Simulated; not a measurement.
# Pt3LiIn2Sr4, PBE: a self-consistent calculation at fixed positions

Program: an electronic-structure code (development build), plane waves with its own PAW datasets. The cell is a crystal's, with a point defect. It was generated, and needn't be a real material.

## Input

Lengths are in Å, energies in eV and positions fractional. Keys for the starting density, mixing and convergence are left out.

```yaml
crystal:
  lattice:
    - [5.36901, 3.024204, -0.108494]
    - [5.35621, -3.002263, -0.085491]
    - [2.128733, 0.035089, -8.392478]
  atoms:
    - { symbol: Pt, position: [0.290458, 0.949768, 0.988168] }
    - { symbol: Pt, position: [0.039241, 0.668888, 0.484997] }
    - { symbol: Li, position: [0.786717, 0.974759, 0.028844] }
    - { symbol: Pt, position: [0.989846, 0.24956, 0.469821] }
    - { symbol: In, position: [0.072423, 0.905218, 0.75757] }
    - { symbol: In, position: [0.916908, 0.088869, 0.248643] }
    - { symbol: Sr, position: [0.453876, 0.196469, 0.643027] }
    - { symbol: Sr, position: [0.797029, 0.516512, 0.853647] }
    - { symbol: Sr, position: [0.540654, 0.737913, 0.37316] }
    - { symbol: Sr, position: [0.16908, 0.49328, 0.134374] }
kpoints:
  mp_grid: { grid: [4, 4, 2], shift: [0.5, 0.0, 0.0] }
magnetization:
  spin_polarized: false
scf:
  occupations: { method: fermi_dirac }
  lower_state_search: "off"
hamiltonian:
  pseudopotentials: { kind: paw }
  xc: pbe
basis:
  ecutwfc: 420
```

## Result

- Free energy: -63151.7293 eV per cell, -6315.1729 eV per atom (its zero depends on the PAW datasets)
- Energy extrapolated to zero smearing: -63151.6438 eV per cell
- Valence electrons: 123
- k-points at the start of the run: 16
- Spin: not polarised

Electrons near each atom are the smooth valence density's integral over a sphere (radii in Å: Pt 1.40, Li 1.40, In 1.40, Sr 1.40). The spheres may overlap, only waves up to 11 Å⁻¹ are summed, and the values aren't ionic charges.

| Atom | Electrons |
|---|---|
| Pt 1 | 16.91 |
| Pt 2 | 16.89 |
| Li 3 | 2.86 |
| Pt 4 | 16.97 |
| In 5 | 11.52 |
| In 6 | 11.64 |
| Sr 7 | 8.05 |
| Sr 8 | 8.05 |
| Sr 9 | 8.07 |
| Sr 10 | 8.07 |

Long-wave Fourier components of the smooth valence density, as its integral over the cell times exp(-iG·r), in electrons:

| h k l | d, Å | Re | Im |
|---|---|---|---|
| 0 0 1 | 8.352 | -13.6 | -3.01 |
| 1 0 0 | 5.213 | 37.0 | -14.1 |
| 0 1 0 | 5.203 | 14.6 | 4.39 |
| 1 1 0 | 5.174 | 6.99 | -13.9 |
| 1 1 1 | 5.032 | 2.35 | -12.6 |
| 1 0 1 | 4.727 | -15.0 | -14.8 |
| 0 1 1 | 4.689 | 10.3 | 9.23 |
| 0 1 -1 | 4.186 | 17.3 | 3.25 |
| 0 0 2 | 4.176 | 18.9 | 9.75 |
| 1 0 -1 | 4.169 | -22.0 | -3.78 |
| 1 1 -1 | 3.957 | 4.92 | -8.36 |
| 1 1 2 | 3.771 | 7.75 | -8.15 |
| 1 0 2 | 3.506 | -3.39 | -7.77 |
| 0 1 2 | 3.478 | -14.6 | 2.41 |

This state isn't known to be the ground state.
